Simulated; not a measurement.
# AuAg, PBE: a self-consistent calculation at fixed positions

Program: an electronic-structure code (development build), plane waves with its own PAW datasets. The cell is a crystal's, with a point defect. It was generated, and needn't be a real material.

## Input

Lengths are in Å, energies in eV and positions fractional. Keys for the starting density, mixing and convergence are left out.

```yaml
crystal:
  lattice:
    - [3.248676, 0.011082, 0.010461]
    - [0.011082, 3.213157, 0.000113]
    - [0.010461, 0.000113, 3.252352]
  atoms:
    - { symbol: Au, position: [0.015684, 0.010932, 0.04071] }
    - { symbol: Ag, position: [0.490651, 0.471776, 0.516409] }
kpoints:
  mp_grid: { grid: [6, 6, 6], shift: [0.0, 0.0, 0.0] }
magnetization:
  spin_polarized: false
scf:
  occupations: { method: tetrahedron }
  lower_state_search: "off"
hamiltonian:
  pseudopotentials: { kind: paw }
  xc: pbe
basis:
  ecutwfc: 420
```

## Result

- Free energy: -20739.8014 eV per cell, -10369.9007 eV per atom (its zero depends on the PAW datasets)
- Valence electrons: 38
- k-points at the start of the run: 112
- Spin: not polarised

Electrons near each atom are the smooth valence density's integral over a sphere (radii in Å: Au 1.40, Ag 1.40). The spheres may overlap, only waves up to 11 Å⁻¹ are summed, and the values aren't ionic charges.

| Atom | Electrons |
|---|---|
| Au 1 | 17.88 |
| Ag 2 | 18.18 |

Long-wave Fourier components of the smooth valence density, as its integral over the cell times exp(-iG·r), in electrons:

| h k l | d, Å | Re | Im |
|---|---|---|---|
| 0 0 1 | 3.252 | -1.14 | -1.81 |
| 1 0 0 | 3.249 | -0.84 | -2.02 |
| 0 1 0 | 3.213 | -0.64 | -3.20 |
| 1 0 1 | 2.306 | 18.1 | -3.48 |
| 1 1 0 | 2.292 | 18.2 | 0.86 |
| 1 0 -1 | 2.291 | 18.3 | 2.95 |
| 0 1 1 | 2.286 | 18.0 | -2.03 |
| 0 1 -1 | 2.286 | 18.0 | 4.34 |
| 1 -1 0 | 2.277 | 18.3 | -1.42 |
| 1 1 1 | 1.878 | -1.82 | -3.61 |
| 1 1 -1 | 1.870 | -0.93 | -1.97 |
| 1 -1 1 | 1.869 | -1.40 | -0.09 |
| 1 -1 -1 | 1.861 | -1.49 | 1.51 |
| 0 0 2 | 1.626 | 9.91 | -3.51 |

This state isn't known to be the ground state.
